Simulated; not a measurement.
# Zr2N2Br2, r2SCAN: a self-consistent calculation at fixed positions

Program: an electronic-structure code (development build), plane waves with its own PAW datasets. The cell matches entry 1537487 of the Crystallography Open Database, at 1.010 times its volume per atom.

## Input

Lengths are in Å, energies in eV and positions fractional. Keys for the starting density, mixing and convergence are left out.

```yaml
crystal:
  lattice:
    - [4.12986881, 0.0, 0.0]
    - [0.0, 3.59306614, 0.0]
    - [0.0, 0.0, 8.73031792]
  atoms:
    - { symbol: Zr, position: [0.0, 0.5, 0.095] }
    - { symbol: Zr, position: [0.5, 0.0, 0.905] }
    - { symbol: "N", position: [0.0, 0.0, 0.965] }
    - { symbol: "N", position: [0.5, 0.5, 0.035] }
    - { symbol: Br, position: [0.0, 0.0, 0.35] }
    - { symbol: Br, position: [0.5, 0.5, 0.65] }
kpoints:
  mp_grid: { grid: [4, 5, 2], shift: [0.0, 0.5, 0.5] }
magnetization:
  spin_polarized: false
scf:
  occupations: { method: fermi_dirac }
  lower_state_search: "off"
hamiltonian:
  pseudopotentials: { kind: paw }
  xc: r2scan
basis:
  ecutwfc: 500
```

## Result

- Free energy: -14756.5168 eV per cell, -2459.4195 eV per atom (its zero depends on the PAW datasets)
- Energy extrapolated to zero smearing: -14756.5168 eV per cell
- Valence electrons: 48
- k-points at the start of the run: 9
- Spin: not polarised

Electrons near each atom are the smooth valence density's integral over a sphere (radii in Å: Zr 1.40, N 1.02, Br 1.40). The spheres may overlap, only waves up to 11 Å⁻¹ are summed, and the values aren't ionic charges.

| Atom | Electrons |
|---|---|
| Zr 1 | 10.26 |
| Zr 2 | 10.26 |
| N 3 | 5.10 |
| N 4 | 5.10 |
| Br 5 | 6.10 |
| Br 6 | 6.10 |

Long-wave Fourier components of the smooth valence density, as its integral over the cell times exp(-iG·r), in electrons:

| h k l | d, Å | Re | Im |
|---|---|---|---|
| 0 0 1 | 8.730 | 19.7 | 0.00 |
| 0 0 2 | 4.365 | 11.0 | 0.00 |
| 1 0 1 | 3.733 | 0.00 | -12.7 |
| 1 0 -1 | 3.733 | 0.00 | 12.7 |
| 0 1 1 | 3.323 | 0.00 | 3.30 |
| 0 1 -1 | 3.323 | 0.00 | -3.30 |
| 1 0 2 | 3.000 | 0.00 | -2.51 |
| 1 0 -2 | 3.000 | 0.00 | 2.51 |
| 0 0 3 | 2.910 | 8.45 | 0.00 |
| 0 1 2 | 2.774 | 0.00 | 17.4 |
| 0 1 -2 | 2.774 | 0.00 | -17.4 |
| 1 1 0 | 2.711 | 0.78 | 0.00 |
| 1 -1 0 | 2.711 | 0.78 | 0.00 |
| 1 1 1 | 2.589 | -4.38 | 0.00 |

This state isn't known to be the ground state.
